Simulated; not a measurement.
# Mg3Br6, a composed functional: a self-consistent calculation at fixed positions

Program: an electronic-structure code (development build), plane waves with its own PAW datasets. The cell is a slab in vacuum. It was generated, and needn't be a real material.

## Input

Lengths are in Å, energies in eV and positions fractional. Keys for the starting density, mixing and convergence are left out.

```yaml
crystal:
  lattice:
    - [3.856655, 0.0, 0.0]
    - [-1.930238, 3.35359, 0.0]
    - [0.0, 0.0, 33.1131262]
  atoms:
    - { symbol: Mg, position: [0.969815, 0.019681, 0.30388826] }
    - { symbol: Mg, position: [0.02767, 0.000912, 0.49627779] }
    - { symbol: Mg, position: [0.046359, 0.015689, 0.68594059] }
    - { symbol: Br, position: [0.291132, 0.665388, 0.34962921] }
    - { symbol: Br, position: [0.339709, 0.660107, 0.54460932] }
    - { symbol: Br, position: [0.276613, 0.65887, 0.74330421] }
    - { symbol: Br, position: [0.600629, 0.326351, 0.25669579] }
    - { symbol: Br, position: [0.688459, 0.394975, 0.43560612] }
    - { symbol: Br, position: [0.636435, 0.339225, 0.6440986] }
kpoints:
  mp_grid: { grid: [5, 5, 1], shift: [0.0, 0.0, 0.0] }
magnetization:
  spin_polarized: false
scf:
  occupations: { method: fermi_dirac }
  lower_state_search: "off"
hamiltonian:
  pseudopotentials: { kind: paw }
  xc: { exchange: pbe, correlation: lda }
efield:
  axis: 3
  dipole_correction: true
basis:
  ecutwfc: 420
```

## Result

- Free energy: -22759.0740 eV per cell, -2528.7860 eV per atom (its zero depends on the PAW datasets)
- Energy extrapolated to zero smearing: -22759.0740 eV per cell
- Valence electrons: 72
- k-points at the start of the run: 13
- Spin: not polarised

Electrons near each atom are the smooth valence density's integral over a sphere (radii in Å: Mg 1.40, Br 1.40). The spheres may overlap, only waves up to 11 Å⁻¹ are summed, and the values aren't ionic charges.

| Atom | Electrons |
|---|---|
| Mg 1 | 8.84 |
| Mg 2 | 8.66 |
| Mg 3 | 8.85 |
| Br 4 | 6.18 |
| Br 5 | 6.13 |
| Br 6 | 6.07 |
| Br 7 | 6.15 |
| Br 8 | 6.05 |
| Br 9 | 6.20 |

Long-wave Fourier components of the smooth valence density, as its integral over the cell times exp(-iG·r), in electrons:

| h k l | d, Å | Re | Im |
|---|---|---|---|
| 0 0 1 | 33.113 | -39.1 | -1.45 |
| 0 0 2 | 16.557 | -11.5 | 0.76 |
| 0 0 3 | 11.038 | 14.7 | 0.33 |
| 0 0 4 | 8.278 | 15.0 | 0.89 |
| 0 0 5 | 6.623 | -25.6 | -3.14 |
| 0 0 6 | 5.519 | 11.4 | 2.34 |
| 0 0 7 | 4.730 | 0.29 | 2.14 |
| 0 0 8 | 4.139 | -2.42 | -5.63 |
| 0 0 9 | 3.679 | 2.63 | 4.05 |
| 0 1 0 | 3.354 | 10.2 | -0.98 |
| 1 -1 0 | 3.344 | 12.5 | -2.56 |
| 1 0 0 | 3.342 | 11.7 | -3.86 |
| 0 1 1 | 3.337 | -9.00 | -0.25 |
| 0 1 -1 | 3.337 | -2.94 | -0.11 |

This state isn't known to be the ground state.
